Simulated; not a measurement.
# Ge4Zr2, PBEsol: a self-consistent calculation at fixed positions

Program: an electronic-structure code (development build), plane waves with its own PAW datasets. The cell is a known structure type with other elements put in, at an estimated volume. It was generated, and needn't be a real material.

## Input

Lengths are in Å, energies in eV and positions fractional. Keys for the starting density, mixing and convergence are left out.

```yaml
crystal:
  lattice:
    - [0.0, 3.886901, 0.0]
    - [3.886901, 0.0, 0.0]
    - [1.94345, 1.94345, -6.542918]
  atoms:
    - { symbol: Ge, position: [0.41, 0.41, 0.18] }
    - { symbol: Ge, position: [0.16, 0.66, 0.68] }
    - { symbol: Ge, position: [0.34, 0.84, 0.32] }
    - { symbol: Ge, position: [0.59, 0.59, 0.82] }
    - { symbol: Zr, position: [0.0, 0.0, 0.0] }
    - { symbol: Zr, position: [0.75, 0.25, 0.5] }
kpoints:
  mp_grid: { grid: [5, 5, 3], shift: [0.0, 0.0, 0.0] }
magnetization:
  spin_polarized: false
scf:
  occupations: { method: fermi_dirac }
  lower_state_search: "off"
hamiltonian:
  pseudopotentials: { kind: paw }
  xc: pbesol
basis:
  ecutwfc: 420
```

## Result

- Free energy: -25269.6072 eV per cell, -4211.6012 eV per atom (its zero depends on the PAW datasets)
- Energy extrapolated to zero smearing: -25269.5493 eV per cell
- Valence electrons: 80
- k-points at the start of the run: 24
- Spin: not polarised

Electrons near each atom are the smooth valence density's integral over a sphere (radii in Å: Ge 1.40, Zr 1.40). The spheres may overlap, only waves up to 11 Å⁻¹ are summed, and the values aren't ionic charges.

| Atom | Electrons |
|---|---|
| Ge 1 | 13.83 |
| Ge 2 | 13.83 |
| Ge 3 | 13.83 |
| Ge 4 | 13.83 |
| Zr 5 | 10.11 |
| Zr 6 | 10.11 |

Long-wave Fourier components of the smooth valence density, as its integral over the cell times exp(-iG·r), in electrons:

| h k l | d, Å | Re | Im |
|---|---|---|---|
| 0 1 0 | 3.726 | -10.9 | 10.9 |
| 0 1 1 | 3.726 | -10.9 | -10.9 |
| 1 0 0 | 3.726 | -10.9 | -10.9 |
| 1 0 1 | 3.726 | -10.9 | 10.9 |
| 0 0 2 | 3.272 | -12.9 | 0.00 |
| 0 1 2 | 2.902 | 8.05 | -8.05 |
| 0 1 -1 | 2.902 | 8.05 | 8.05 |
| 1 0 2 | 2.902 | 8.05 | 8.05 |
| 1 0 -1 | 2.902 | 8.05 | -8.05 |
| 1 1 0 | 2.534 | 24.2 | 0.00 |
| 1 1 2 | 2.534 | 24.2 | 0.00 |
| 1 -1 1 | 2.534 | 24.2 | 0.00 |
| 1 -1 -1 | 2.534 | 24.2 | 0.00 |
| 0 1 3 | 2.171 | 18.5 | 18.5 |

This state isn't known to be the ground state.
